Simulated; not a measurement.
# ErCd2Sb2, PBE: a self-consistent calculation at fixed positions

Program: an electronic-structure code (development build), plane waves with its own PAW datasets. The cell is a known structure type with other elements put in, then strained and with its atoms displaced. It was generated, and needn't be a real material.

## Input

Lengths are in Å, energies in eV and positions fractional. Keys for the starting density, mixing and convergence are left out.

```yaml
crystal:
  lattice:
    - [2.316887, 3.986343, 0.031934]
    - [-2.334216, 3.996348, -0.023986]
    - [0.092888, 0.007623, 7.818286]
  atoms:
    - { symbol: Er, position: [0.007041, 0.023443, 0.017754] }
    - { symbol: Cd, position: [0.282853, 0.371085, 0.623285] }
    - { symbol: Cd, position: [0.690947, 0.632819, 0.376654] }
    - { symbol: Sb, position: [0.26765, 0.416101, 0.241001] }
    - { symbol: Sb, position: [0.696904, 0.727318, 0.777505] }
kpoints:
  mp_grid: { grid: [5, 5, 3], shift: [0.0, 0.5, 0.0] }
magnetization:
  spin_polarized: false
scf:
  occupations: { method: fermi_dirac }
  lower_state_search: "off"
hamiltonian:
  pseudopotentials: { kind: paw }
  xc: pbe
basis:
  ecutwfc: 420
```

## Result

- Free energy: -41565.4686 eV per cell, -8313.0937 eV per atom (its zero depends on the PAW datasets)
- Energy extrapolated to zero smearing: -41565.1796 eV per cell
- Valence electrons: 92
- k-points at the start of the run: 38
- Spin: not polarised

Electrons near each atom are the smooth valence density's integral over a sphere (radii in Å: Er 1.40, Cd 1.40, Sb 1.40). The spheres may overlap, only waves up to 11 Å⁻¹ are summed, and the values aren't ionic charges.

| Atom | Electrons |
|---|---|
| Er 1 | 19.97 |
| Cd 2 | 18.74 |
| Cd 3 | 18.79 |
| Sb 4 | 13.30 |
| Sb 5 | 13.21 |

Long-wave Fourier components of the smooth valence density, as its integral over the cell times exp(-iG·r), in electrons:

| h k l | d, Å | Re | Im |
|---|---|---|---|
| 0 0 1 | 7.817 | -3.33 | -2.42 |
| 0 1 0 | 4.026 | -15.6 | 3.14 |
| 1 0 0 | 4.011 | 3.25 | -2.04 |
| 1 1 0 | 3.991 | -13.4 | 0.68 |
| 0 0 2 | 3.908 | -3.85 | -1.30 |
| 0 1 -1 | 3.608 | 29.7 | -6.47 |
| 1 0 1 | 3.600 | 21.6 | -1.45 |
| 1 1 1 | 3.558 | 20.2 | -10.3 |
| 1 1 -1 | 3.552 | 29.0 | 5.22 |
| 0 1 1 | 3.551 | 29.5 | 4.31 |
| 1 0 -1 | 3.537 | 21.0 | 3.16 |
| 0 1 -2 | 2.832 | 44.2 | -3.21 |
| 1 0 2 | 2.830 | -11.4 | -5.78 |
| 1 1 2 | 2.795 | 46.9 | -10.2 |

This state isn't known to be the ground state.
